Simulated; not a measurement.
# Hg2La2, PBE: a self-consistent calculation at fixed positions

Program: an electronic-structure code (development build), plane waves with its own PAW datasets. The cell is a slab in vacuum. It was generated, and needn't be a real material.

## Input

Lengths are in Å, energies in eV and positions fractional. Keys for the starting density, mixing and convergence are left out.

```yaml
crystal:
  lattice:
    - [3.992567, 0.0, 0.0]
    - [-0.150771, -3.898375, 0.0]
    - [0.0, 0.0, 18.081913]
  atoms:
    - { symbol: Hg, position: [0.075012, 0.065827, 0.052166] }
    - { symbol: Hg, position: [0.087202, 0.063176, 0.26532] }
    - { symbol: La, position: [0.532594, 0.584516, 0.139574] }
    - { symbol: La, position: [0.536761, 0.562339, 0.383559] }
kpoints:
  mp_grid: { grid: [5, 5, 1], shift: [0.5, 0.5, 0.0] }
magnetization:
  spin_polarized: false
scf:
  occupations: { method: fermi_dirac }
  lower_state_search: "off"
hamiltonian:
  pseudopotentials: { kind: paw }
  xc: pbe
basis:
  ecutwfc: 420
```

## Result

- Free energy: -40127.1911 eV per cell, -10031.7978 eV per atom (its zero depends on the PAW datasets)
- Energy extrapolated to zero smearing: -40127.0869 eV per cell
- Valence electrons: 62
- k-points at the start of the run: 13
- Spin: not polarised

Electrons near each atom are the smooth valence density's integral over a sphere (radii in Å: Hg 1.40, La 1.40). The spheres may overlap, only waves up to 11 Å⁻¹ are summed, and the values aren't ionic charges.

| Atom | Electrons |
|---|---|
| Hg 1 | 18.59 |
| Hg 2 | 18.55 |
| La 3 | 8.18 |
| La 4 | 8.13 |

Long-wave Fourier components of the smooth valence density, as its integral over the cell times exp(-iG·r), in electrons:

| h k l | d, Å | Re | Im |
|---|---|---|---|
| 0 0 1 | 18.082 | 15.7 | -41.2 |
| 0 0 2 | 9.041 | -4.39 | -7.74 |
| 0 0 3 | 6.027 | 12.5 | -8.36 |
| 0 0 4 | 4.521 | 6.10 | -17.8 |
| 1 0 0 | 3.990 | 15.1 | -12.3 |
| 0 1 0 | 3.898 | 17.5 | -6.79 |
| 1 0 1 | 3.896 | 3.56 | -14.9 |
| 1 0 -1 | 3.896 | 20.0 | 3.18 |
| 0 1 1 | 3.811 | 8.05 | -15.7 |
| 0 1 -1 | 3.811 | 16.1 | 6.11 |
| 1 0 2 | 3.650 | -4.16 | -3.34 |
| 1 0 -2 | 3.650 | 1.24 | 7.59 |
| 0 0 5 | 3.616 | -4.71 | -19.3 |
| 0 1 2 | 3.580 | -4.02 | -5.16 |

This state isn't known to be the ground state.
